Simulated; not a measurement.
# Er2Te6, PBE: a self-consistent calculation at fixed positions

Program: an electronic-structure code (development build), plane waves with its own PAW datasets. The cell is a slab in vacuum. It was generated, and needn't be a real material.

## Input

Lengths are in Å, energies in eV and positions fractional. Keys for the starting density, mixing and convergence are left out.

```yaml
crystal:
  lattice:
    - [4.096162, 0.0, 0.0]
    - [2.122384, 13.102616, 0.0]
    - [0.0, 0.0, 16.649403]
  atoms:
    - { symbol: Er, position: [0.382005, 0.394101, 0.175841] }
    - { symbol: Er, position: [0.628041, 0.748426, 0.206909] }
    - { symbol: Te, position: [0.178102, 0.615906, 0.109524] }
    - { symbol: Te, position: [0.714661, 0.408239, 0.031413] }
    - { symbol: Te, position: [0.907703, 0.223719, 0.199349] }
    - { symbol: Te, position: [0.099923, 0.931647, 0.157397] }
    - { symbol: Te, position: [0.421386, 0.201423, 0.097835] }
    - { symbol: Te, position: [0.535551, 0.900478, 0.030888] }
kpoints:
  mp_grid: { grid: [5, 2, 1], shift: [0.5, 0.0, 0.0] }
magnetization:
  spin_polarized: false
scf:
  occupations: { method: fermi_dirac }
  lower_state_search: "off"
hamiltonian:
  pseudopotentials: { kind: paw }
  xc: pbe
basis:
  ecutwfc: 420
```

## Result

- Free energy: -66052.4408 eV per cell, -8256.5551 eV per atom (its zero depends on the PAW datasets)
- Energy extrapolated to zero smearing: -66051.8100 eV per cell
- Valence electrons: 140
- k-points at the start of the run: 6
- Spin: not polarised

Electrons near each atom are the smooth valence density's integral over a sphere (radii in Å: Er 1.40, Te 1.40). The spheres may overlap, only waves up to 11 Å⁻¹ are summed, and the values aren't ionic charges.

| Atom | Electrons |
|---|---|
| Er 1 | 20.14 |
| Er 2 | 19.93 |
| Te 3 | 14.07 |
| Te 4 | 14.03 |
| Te 5 | 14.25 |
| Te 6 | 14.06 |
| Te 7 | 14.16 |
| Te 8 | 13.99 |

Long-wave Fourier components of the smooth valence density, as its integral over the cell times exp(-iG·r), in electrons:

| h k l | d, Å | Re | Im |
|---|---|---|---|
| 0 0 1 | 16.649 | 84.9 | -93.0 |
| 0 1 0 | 13.103 | -7.73 | -4.53 |
| 0 1 1 | 10.296 | -6.86 | 0.97 |
| 0 1 -1 | 10.296 | -2.56 | -10.4 |
| 0 0 2 | 8.325 | -12.3 | -89.1 |
| 0 1 2 | 7.027 | -4.23 | 3.34 |
| 0 1 -2 | 7.027 | 6.97 | -9.10 |
| 0 2 0 | 6.551 | -18.7 | 28.9 |
| 0 2 1 | 6.096 | 12.1 | 43.8 |
| 0 2 -1 | 6.096 | -13.1 | -1.99 |
| 0 0 3 | 5.550 | -44.6 | -17.9 |
| 0 2 2 | 5.148 | 35.6 | 17.2 |
| 0 2 -2 | 5.148 | 14.7 | -3.97 |
| 0 1 3 | 5.110 | -1.80 | 4.32 |

This state isn't known to be the ground state.
